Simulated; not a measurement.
# Cu6Ce, r2SCAN: a self-consistent calculation at fixed positions

Program: an electronic-structure code (development build), plane waves with its own PAW datasets. The system is an isolated atom, molecule or cluster in a periodic box.

## Input

Lengths are in Å, energies in eV and positions fractional. Keys for the starting density, mixing and convergence are left out.

```yaml
crystal:
  lattice:
    - [15.667185, 0.0, 0.0]
    - [0.0, 15.704019, 0.0]
    - [0.0, 0.0, 15.998087]
  atoms:
    - { symbol: Cu, position: [0.353242828, 0.402468892, 0.455955882] }
    - { symbol: Cu, position: [0.3806673, 0.569130522, 0.391040596] }
    - { symbol: Cu, position: [0.540955866, 0.403371622, 0.654063583] }
    - { symbol: Cu, position: [0.62255716, 0.352414296, 0.400311909] }
    - { symbol: Ce, position: [0.521201555, 0.486044977, 0.485874512] }
    - { symbol: Cu, position: [0.646757172, 0.513111478, 0.345936417] }
    - { symbol: Cu, position: [0.571936738, 0.647585704, 0.56668495] }
kpoints:
  mp_grid: { grid: [1, 1, 1], shift: [0.0, 0.0, 0.0] }
magnetization:
  spin_polarized: false
scf:
  occupations: { method: fermi_dirac, width: 0.0477 }
  lower_state_search: standard
hamiltonian:
  pseudopotentials: { kind: paw }
  xc: r2scan
basis:
  ecutwfc: 500
```

## Result

- Free energy: -46360.2604 eV per cell, -6622.8943 eV per atom (its zero depends on the PAW datasets)
- Energy extrapolated to zero smearing: -46360.1859 eV per cell
- Valence electrons: 126
- k-points at the start of the run: 1
- Spin: not polarised

Electrons near each atom are the smooth valence density's integral over a sphere (radii in Å: Cu 1.40, Ce 1.40). The spheres may overlap, only waves up to 11 Å⁻¹ are summed, and the values aren't ionic charges.

| Atom | Electrons |
|---|---|
| Cu 1 | 18.04 |
| Cu 2 | 18.04 |
| Cu 3 | 18.07 |
| Cu 4 | 18.06 |
| Ce 5 | 9.16 |
| Cu 6 | 18.05 |
| Cu 7 | 18.09 |

Long-wave Fourier components of the smooth valence density, as its integral over the cell times exp(-iG·r), in electrons:

| h k l | d, Å | Re | Im |
|---|---|---|---|
| 0 0 1 | 15.998 | -97.8 | -21.2 |
| 0 1 0 | 15.704 | -101 | -13.0 |
| 1 0 0 | 15.667 | -96.4 | 14.8 |
| 0 1 1 | 11.207 | 74.1 | 29.0 |
| 0 1 -1 | 11.207 | 79.8 | -11.6 |
| 1 0 1 | 11.194 | 75.5 | 1.57 |
| 1 0 -1 | 11.194 | 74.3 | -14.4 |
| 1 1 0 | 11.091 | 78.6 | -0.85 |
| 1 -1 0 | 11.091 | 74.1 | -17.4 |
| 1 1 1 | 9.115 | -58.3 | -17.3 |
| 1 1 -1 | 9.115 | -57.6 | 13.0 |
| 1 -1 1 | 9.115 | -61.0 | 4.19 |
| 1 -1 -1 | 9.115 | -57.6 | 8.85 |
| 0 0 2 | 7.999 | 34.0 | 32.7 |

This state isn't known to be the ground state.
